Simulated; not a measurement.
# Ag4Ca4, PBE: a self-consistent calculation at fixed positions

Program: an electronic-structure code (development build), plane waves with its own PAW datasets. The cell is strained, with displaced atoms. It was generated, and needn't be a real material.

## Input

Lengths are in Å, energies in eV and positions fractional. Keys for the starting density, mixing and convergence are left out.

```yaml
crystal:
  lattice:
    - [4.102076, -0.107679, 4.760212]
    - [2.203639, -5.850715, -0.000975]
    - [4.096405, -0.111274, -4.755236]
  atoms:
    - { symbol: Ag, position: [0.207947, 0.099973, 0.181891] }
    - { symbol: Ag, position: [0.713731, 0.09771, 0.72692] }
    - { symbol: Ag, position: [0.027324, 0.901376, 0.454913] }
    - { symbol: Ag, position: [0.490058, 0.872157, 0.060432] }
    - { symbol: Ca, position: [0.029381, 0.759179, 0.063957] }
    - { symbol: Ca, position: [0.62522, 0.682154, 0.545151] }
    - { symbol: Ca, position: [0.144929, 0.31397, 0.667843] }
    - { symbol: Ca, position: [0.671141, 0.321305, 0.194878] }
kpoints:
  mp_grid: { grid: [3, 3, 3], shift: [0.5, 0.5, 0.5] }
magnetization:
  spin_polarized: false
scf:
  occupations: { method: fermi_dirac }
  lower_state_search: "off"
hamiltonian:
  pseudopotentials: { kind: paw }
  xc: pbe
basis:
  ecutwfc: 420
```

## Result

- Free energy: -37630.1618 eV per cell, -4703.7702 eV per atom (its zero depends on the PAW datasets)
- Energy extrapolated to zero smearing: -37630.0853 eV per cell
- Valence electrons: 116
- k-points at the start of the run: 14
- Spin: not polarised

Electrons near each atom are the smooth valence density's integral over a sphere (radii in Å: Ag 1.40, Ca 1.40). The spheres may overlap, only waves up to 11 Å⁻¹ are summed, and the values aren't ionic charges.

| Atom | Electrons |
|---|---|
| Ag 1 | 18.33 |
| Ag 2 | 18.05 |
| Ag 3 | 18.17 |
| Ag 4 | 18.23 |
| Ca 5 | 8.49 |
| Ca 6 | 8.39 |
| Ca 7 | 8.35 |
| Ca 8 | 8.37 |

Long-wave Fourier components of the smooth valence density, as the integral over the cell of the density times exp(-iG·r), in electrons:

| h k l | d, Å | Re | Im |
|---|---|---|---|
| 1 0 0 | 5.940 | 3.83 | 1.29 |
| 0 0 1 | 5.932 | 2.47 | -11.2 |
| 0 1 0 | 5.790 | 43.4 | 3.06 |
| 1 1 0 | 4.936 | 3.85 | -6.76 |
| 0 1 1 | 4.935 | 13.3 | -6.51 |
| 1 0 -1 | 4.758 | 1.97 | -5.30 |
| 1 1 1 | 3.927 | -37.9 | -14.5 |
| 1 0 1 | 3.798 | -37.5 | -10.2 |
| 1 -1 -1 | 3.677 | 7.18 | 12.4 |
| 1 1 -1 | 3.674 | 6.76 | -8.21 |
| 1 -1 0 | 3.644 | 4.52 | -3.66 |
| 0 1 -1 | 3.641 | -2.91 | 6.83 |
| 2 1 0 | 3.030 | -5.26 | 32.5 |
| 0 1 2 | 3.027 | -6.58 | 32.6 |

This state isn't known to be the ground state.
